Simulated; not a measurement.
# Eu3O, a composed functional: a self-consistent calculation at fixed positions

Program: an electronic-structure code (development build), plane waves with its own PAW datasets. The cell is a crystal's, with a point defect. It was generated, and needn't be a real material.

## Input

Lengths are in Å, energies in eV and positions fractional. Keys for the starting density, mixing and convergence are left out.

```yaml
crystal:
  lattice:
    - [5.028558, -0.032332, -0.041571]
    - [-0.032332, 4.952007, -0.078575]
    - [-0.041571, -0.078575, 5.151103]
  atoms:
    - { symbol: Eu, position: [0.459934, 0.028042, 0.027982] }
    - { symbol: Eu, position: [0.003914, 0.509288, 0.992528] }
    - { symbol: Eu, position: [0.976585, 0.000172, 0.49643] }
    - { symbol: O, position: [0.021664, 0.035217, 0.019304] }
kpoints:
  mp_grid: { grid: [4, 4, 4], shift: [0.0, 0.0, 0.5] }
magnetization:
  spin_polarized: false
scf:
  occupations: { method: fermi_dirac }
  lower_state_search: "off"
hamiltonian:
  pseudopotentials: { kind: paw }
  xc: { exchange: { rpbe: 0.2, pbe: 0.8 }, correlation: pbe }
basis:
  ecutwfc: 420
```

## Result

- Free energy: -26854.9405 eV per cell, -6713.7351 eV per atom (its zero depends on the PAW datasets)
- Energy extrapolated to zero smearing: -26853.6951 eV per cell
- Valence electrons: 57
- k-points at the start of the run: 32
- Spin: not polarised

Electrons near each atom are the smooth valence density's integral over a sphere (radii in Å: Eu 1.40, O 0.95). The spheres may overlap, only waves up to 11 Å⁻¹ are summed, and the values aren't ionic charges.

| Atom | Electrons |
|---|---|
| Eu 1 | 14.86 |
| Eu 2 | 14.82 |
| Eu 3 | 14.77 |
| O 4 | 5.65 |

Long-wave Fourier components of the smooth valence density, as its integral over the cell times exp(-iG·r), in electrons:

| h k l | d, Å | Re | Im |
|---|---|---|---|
| 0 0 1 | 5.149 | 18.6 | -2.71 |
| 1 0 0 | 5.028 | 18.9 | -2.50 |
| 0 1 0 | 4.950 | 18.2 | -2.75 |
| 1 0 -1 | 3.627 | -5.09 | -6.88 |
| 0 1 -1 | 3.625 | -6.13 | 0.94 |
| 1 0 1 | 3.568 | -5.99 | -3.76 |
| 1 -1 0 | 3.551 | -5.16 | -2.91 |
| 0 1 1 | 3.514 | -6.84 | -5.53 |
| 1 1 0 | 3.504 | -6.27 | -0.10 |
| 1 1 -1 | 2.943 | -23.7 | -3.34 |
| 1 -1 1 | 2.938 | -23.5 | -4.91 |
| 1 -1 -1 | 2.909 | -22.1 | -5.48 |
| 1 1 1 | 2.852 | -23.7 | -2.29 |
| 0 0 2 | 2.574 | 28.5 | -2.71 |

This state isn't known to be the ground state.
